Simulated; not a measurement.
# KF2La, a composed functional: a self-consistent calculation at fixed positions

Program: an electronic-structure code (development build), plane waves with its own PAW datasets. The cell is a known structure type with other elements put in, at an estimated volume. It was generated, and needn't be a real material.

## Input

Lengths are in Å, energies in eV and positions fractional. Keys for the starting density, mixing and convergence are left out.

```yaml
crystal:
  lattice:
    - [2.062431, 3.572232, 0.0]
    - [-2.062431, 3.572232, 0.0]
    - [-2.062431, 1.190741, 7.192853]
  atoms:
    - { symbol: K, position: [0.5, 0.0, 0.5] }
    - { symbol: F, position: [0.26018, 0.47964, 0.78054] }
    - { symbol: F, position: [0.73982, 0.52036, 0.21946] }
    - { symbol: La, position: [0.0, 0.0, 0.0] }
kpoints:
  mp_grid: { grid: [3, 3, 2], shift: [0, 0, 0] }
magnetization:
  spin_polarized: false
scf:
  occupations: { method: fermi_dirac }
hamiltonian:
  pseudopotentials: { kind: paw }
  xc: { preset: r2scan0, exx: 0.093 }
basis:
  ecutwfc: 500
```

## Result

The hybrid ran on the mesh above. Its free energy and density were then corrected to a 5×5×3 mesh, by adding the change that an r2SCAN run showed between the two meshes.

- Free energy: -9429.8508 eV per cell, -2357.4627 eV per atom (its zero depends on the PAW datasets)
- Valence electrons: 34
- k-points at the start of the run: 8
- Spin: not polarised

Electrons near each atom are the smooth valence density's integral over a sphere (radii in Å: K 1.40, F 0.96, La 1.40). The spheres may overlap, only waves up to 11 Å⁻¹ are summed, and the values aren't ionic charges.

| Atom | Electrons |
|---|---|
| K 1 | 7.81 |
| F 2 | 6.68 |
| F 3 | 6.68 |
| La 4 | 8.07 |

Long-wave Fourier components of the smooth valence density, as its integral over the cell times exp(-iG·r), in electrons:

| h k l | d, Å | Re | Im |
|---|---|---|---|
| 0 0 1 | 7.193 | 3.69 | 0.00 |
| 0 0 2 | 3.596 | -0.15 | 0.00 |
| 0 1 1 | 3.524 | -1.59 | 0.00 |
| 1 0 0 | 3.524 | -1.59 | 0.00 |
| 1 1 0 | 3.524 | -1.59 | 0.00 |
| 0 1 0 | 3.391 | -1.37 | 0.00 |
| 1 0 -1 | 3.391 | -1.37 | 0.00 |
| 1 1 1 | 3.391 | -1.37 | 0.00 |
| 0 1 2 | 2.978 | 19.6 | 0.00 |
| 1 0 1 | 2.978 | 19.6 | 0.00 |
| 1 1 -1 | 2.978 | 19.6 | 0.00 |
| 0 1 -1 | 2.752 | -4.39 | 0.00 |
| 1 0 -2 | 2.752 | -4.39 | 0.00 |
| 1 1 2 | 2.752 | -4.39 | 0.00 |

This state isn't known to be the ground state.
